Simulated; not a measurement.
# Bi, PBE0: a self-consistent calculation at fixed positions

Program: an electronic-structure code (development build), plane waves with its own PAW datasets. The system is an isolated atom, molecule or cluster in a periodic box.

## Input

Lengths are in Å, energies in eV and positions fractional. Keys for the starting density, mixing and convergence are left out.

```yaml
crystal:
  lattice:
    - [8.743905, 0.0, 0.0]
    - [0.0, 8.300305, 0.0]
    - [0.0, 0.0, 8.659164]
  atoms:
    - { symbol: Bi, position: [0.5, 0.5, 0.5], spin: 3.0 }
kpoints:
  mp_grid: { grid: [1, 1, 1], shift: [0, 0, 0] }
magnetization:
  spin_polarized: true
scf:
  occupations: { method: gaussian, width: 0.0135 }
hamiltonian:
  pseudopotentials: { kind: paw }
  xc: pbe0
basis:
  ecutwfc: 420
```

## Result

- Free energy: -12394.8858 eV per cell, -12394.8858 eV per atom (its zero depends on the PAW datasets)
- Valence electrons: 15
- k-points at the start of the run: 1
- Spin: collinear
- Total spin moment of the cell: about 3.0 μB

Electrons near each atom are the smooth valence density's integral over a sphere (radii in Å: Bi 1.40). The spheres may overlap, only waves up to 11 Å⁻¹ are summed, and the values aren't ionic charges. The spin moments are the program's own, from other spheres that don't overlap.

| Atom | Electrons | Spin moment, μB |
|---|---|---|
| Bi 1 | 12.67 | 2.99 |

Long-wave Fourier components of the smooth valence density, as its integral over the cell times exp(-iG·r), in electrons:

| h k l | d, Å | Re | Im |
|---|---|---|---|
| 1 0 0 | 8.744 | -13.7 | 0.00 |
| 0 0 1 | 8.659 | -13.7 | 0.00 |
| 0 1 0 | 8.300 | -13.6 | 0.00 |
| 1 0 1 | 6.153 | 12.5 | 0.00 |
| 1 0 -1 | 6.153 | 12.5 | 0.00 |
| 1 1 0 | 6.020 | 12.4 | 0.00 |
| 1 -1 0 | 6.020 | 12.4 | 0.00 |
| 0 1 1 | 5.992 | 12.4 | 0.00 |
| 0 1 -1 | 5.992 | 12.4 | 0.00 |
| 1 1 1 | 4.943 | -11.5 | 0.00 |
| 1 1 -1 | 4.943 | -11.5 | 0.00 |
| 1 -1 1 | 4.943 | -11.5 | 0.00 |
| 1 -1 -1 | 4.943 | -11.5 | 0.00 |
| 2 0 0 | 4.372 | 10.7 | 0.00 |

This state isn't known to be the ground state.
